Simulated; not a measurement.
# Er2B6Mo2, PBE: a self-consistent calculation at fixed positions

Program: an electronic-structure code (development build), plane waves with its own PAW datasets. The cell is strained, with displaced atoms. It was generated, and needn't be a real material.

## Input

Lengths are in Å, energies in eV and positions fractional. Keys for the starting density, mixing and convergence are left out.

```yaml
crystal:
  lattice:
    - [6.881647, -0.023189, 0.018427]
    - [-0.010762, 3.207486, 0.024308]
    - [-1.08532, 0.044479, 5.255852]
  atoms:
    - { symbol: Er, position: [0.288022, 0.227123, 0.832977] }
    - { symbol: Er, position: [0.715871, 0.762513, 0.178267] }
    - { symbol: B, position: [0.012991, 0.249524, 0.41818] }
    - { symbol: B, position: [0.005911, 0.742247, 0.601044] }
    - { symbol: Mo, position: [0.782637, 0.253502, 0.692588] }
    - { symbol: Mo, position: [0.200011, 0.741495, 0.293595] }
    - { symbol: B, position: [0.005563, 0.255229, 0.089463] }
    - { symbol: B, position: [0.001451, 0.726646, 0.906765] }
    - { symbol: B, position: [0.496334, 0.243874, 0.414751] }
    - { symbol: B, position: [0.52705, 0.740497, 0.566629] }
kpoints:
  mp_grid: { grid: [3, 6, 4], shift: [0.5, 0.5, 0.0] }
magnetization:
  spin_polarized: false
scf:
  occupations: { method: methfessel_paxton, width: 0.1174 }
  lower_state_search: "off"
hamiltonian:
  pseudopotentials: { kind: paw }
  xc: pbe
basis:
  ecutwfc: 420
```

## Result

- Free energy: -35023.9086 eV per cell, -3502.3909 eV per atom (its zero depends on the PAW datasets)
- Energy extrapolated to zero smearing: -35023.9009 eV per cell
- Valence electrons: 90
- k-points at the start of the run: 36
- Spin: not polarised

Electrons near each atom are the smooth valence density's integral over a sphere (radii in Å: Er 1.40, B 1.15, Mo 1.40). The spheres may overlap, only waves up to 11 Å⁻¹ are summed, and the values aren't ionic charges.

| Atom | Electrons |
|---|---|
| Er 1 | 20.23 |
| Er 2 | 20.24 |
| B 3 | 3.31 |
| B 4 | 3.35 |
| Mo 5 | 12.97 |
| Mo 6 | 13.03 |
| B 7 | 3.37 |
| B 8 | 3.43 |
| B 9 | 3.02 |
| B 10 | 3.01 |

Long-wave Fourier components of the smooth valence density, as its integral over the cell times exp(-iG·r), in electrons:

| h k l | d, Å | Re | Im |
|---|---|---|---|
| 1 0 0 | 6.743 | 2.56 | 0.42 |
| 0 0 1 | 5.258 | 6.31 | -0.90 |
| 1 0 -1 | 4.617 | -12.8 | -1.29 |
| 1 0 1 | 3.796 | 9.50 | -2.76 |
| 2 0 0 | 3.372 | -33.4 | -2.03 |
| 0 1 0 | 3.207 | 2.32 | 0.08 |
| 2 0 -1 | 3.137 | 8.23 | 1.38 |
| 1 -1 0 | 2.900 | 12.4 | -1.83 |
| 1 1 0 | 2.892 | -14.7 | 0.46 |
| 0 1 1 | 2.757 | 35.0 | 0.54 |
| 0 1 -1 | 2.720 | -31.7 | -0.99 |
| 1 -1 -1 | 2.654 | 8.93 | -0.07 |
| 1 0 -2 | 2.634 | -27.7 | -0.42 |
| 0 0 2 | 2.629 | -22.4 | 0.18 |

This state isn't known to be the ground state.
